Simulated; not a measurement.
# Cl6Sc2Li2, r2SCAN: a self-consistent calculation at fixed positions

Program: an electronic-structure code (development build), plane waves with its own PAW datasets. The cell is a known structure type with other elements put in, then strained and with its atoms displaced. It was generated, and needn't be a real material.

## Input

Lengths are in Å, energies in eV and positions fractional. Keys for the starting density, mixing and convergence are left out.

```yaml
crystal:
  lattice:
    - [6.678287, -0.243561, -0.126192]
    - [-3.550074, 6.061958, -0.0884]
    - [-0.103787, -0.143873, 5.544976]
  atoms:
    - { symbol: Cl, position: [0.144781, 0.83484, 0.255788] }
    - { symbol: Cl, position: [0.336994, 0.169666, 0.737688] }
    - { symbol: Cl, position: [0.136327, 0.314586, 0.240375] }
    - { symbol: Cl, position: [0.832053, 0.169746, 0.733975] }
    - { symbol: Cl, position: [0.670254, 0.862807, 0.249271] }
    - { symbol: Cl, position: [0.840743, 0.691994, 0.737512] }
    - { symbol: Sc, position: [0.998756, 0.004434, 0.008119] }
    - { symbol: Sc, position: [0.010304, 0.00562, 0.493412] }
    - { symbol: Li, position: [0.331126, 0.663492, 0.761701] }
    - { symbol: Li, position: [0.660495, 0.323246, 0.245194] }
kpoints:
  mp_grid: { grid: [3, 3, 3], shift: [0.0, 0.5, 0.0] }
magnetization:
  spin_polarized: false
scf:
  occupations: { method: methfessel_paxton, width: 0.1493 }
  lower_state_search: "off"
hamiltonian:
  pseudopotentials: { kind: paw }
  xc: r2scan
basis:
  ecutwfc: 500
```

## Result

- Free energy: -11208.4884 eV per cell, -1120.8488 eV per atom (its zero depends on the PAW datasets)
- Energy extrapolated to zero smearing: -11208.4879 eV per cell
- Valence electrons: 70
- k-points at the start of the run: 14
- Spin: not polarised

Electrons near each atom are the smooth valence density's integral over a sphere (radii in Å: Cl 1.28, Sc 1.40, Li 1.40). The spheres may overlap, only waves up to 11 Å⁻¹ are summed, and the values aren't ionic charges.

| Atom | Electrons |
|---|---|
| Cl 1 | 6.42 |
| Cl 2 | 6.40 |
| Cl 3 | 6.44 |
| Cl 4 | 6.33 |
| Cl 5 | 6.41 |
| Cl 6 | 6.40 |
| Sc 7 | 10.38 |
| Sc 8 | 10.52 |
| Li 9 | 2.07 |
| Li 10 | 2.09 |

Long-wave Fourier components of the smooth valence density, as its integral over the cell times exp(-iG·r), in electrons:

| h k l | d, Å | Re | Im |
|---|---|---|---|
| 1 -1 0 | 5.997 | 22.2 | 0.62 |
| 0 1 0 | 5.922 | 24.5 | -1.39 |
| 1 0 0 | 5.632 | 23.6 | 0.58 |
| 0 0 1 | 5.536 | -1.10 | -0.89 |
| 0 1 -1 | 4.157 | -4.72 | 1.82 |
| 1 -1 -1 | 4.087 | -5.24 | 1.25 |
| 1 0 -1 | 4.071 | 3.89 | 2.00 |
| 1 -1 1 | 4.049 | 5.04 | 1.29 |
| 0 1 1 | 3.941 | 3.31 | -1.50 |
| 1 0 1 | 3.836 | -4.16 | -1.90 |
| 1 -2 0 | 3.511 | 9.57 | -0.06 |
| 2 -1 0 | 3.331 | 9.56 | -0.78 |
| 1 1 0 | 3.292 | 9.82 | 0.46 |
| 1 -2 1 | 3.001 | 2.23 | 0.18 |

This state isn't known to be the ground state.
